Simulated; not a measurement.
# AlP, r2SCAN: a self-consistent calculation at fixed positions

Program: an electronic-structure code (development build), plane waves with its own PAW datasets. The cell is strained, with displaced atoms. It was generated, and needn't be a real material.

## Input

Lengths are in Å, energies in eV and positions fractional. Keys for the starting density, mixing and convergence are left out.

```yaml
crystal:
  lattice:
    - [-0.005984, 2.720022, 2.710103]
    - [2.715831, -0.001036, 2.705155]
    - [2.714721, 2.713963, 7.4e-05]
  atoms:
    - { symbol: Al, position: [0.004025, 0.999388, 0.001981] }
    - { symbol: P, position: [0.288037, 0.221625, 0.238534] }
kpoints:
  mp_grid: { grid: [6, 6, 6], shift: [0.0, 0.5, 0.0] }
magnetization:
  spin_polarized: false
scf:
  occupations: { method: fermi_dirac, width: 0.0321 }
  lower_state_search: "off"
hamiltonian:
  pseudopotentials: { kind: paw }
  xc: r2scan
basis:
  ecutwfc: 500
```

## Result

- Free energy: -1300.9708 eV per cell, -650.4854 eV per atom (its zero depends on the PAW datasets)
- Energy extrapolated to zero smearing: -1300.9708 eV per cell
- Valence electrons: 8
- k-points at the start of the run: 108
- Spin: not polarised

Electrons near each atom are the smooth valence density's integral over a sphere (radii in Å: Al 1.40, P 1.39). The spheres may overlap, only waves up to 11 Å⁻¹ are summed, and the values aren't ionic charges.

| Atom | Electrons |
|---|---|
| Al 1 | 2.36 |
| P 2 | 4.84 |

Long-wave Fourier components of the smooth valence density, as the integral over the cell of the density times exp(-iG·r), in electrons:

| h k l | d, Å | Re | Im |
|---|---|---|---|
| 1 0 0 | 3.141 | 0.07 | -2.05 |
| 0 1 0 | 3.133 | 0.94 | -2.02 |
| 1 1 1 | 3.132 | 0.54 | 2.05 |
| 0 0 1 | 3.132 | 0.72 | -2.06 |
| 0 1 1 | 2.718 | -1.10 | -0.36 |
| 1 0 1 | 2.717 | -1.13 | 0.23 |
| 1 1 0 | 2.708 | -1.14 | 0.08 |
| 1 -1 0 | 1.924 | 0.03 | -0.06 |
| 1 0 -1 | 1.920 | 0.02 | -0.04 |
| 2 1 1 | 1.920 | 0.00 | -0.02 |
| 1 1 2 | 1.919 | 0.05 | 0.02 |
| 1 2 1 | 1.917 | 0.06 | 0.03 |
| 0 1 -1 | 1.916 | 0.08 | 0.02 |
| 1 -1 -1 | 1.641 | -0.27 | -0.14 |

This state isn't known to be the ground state.
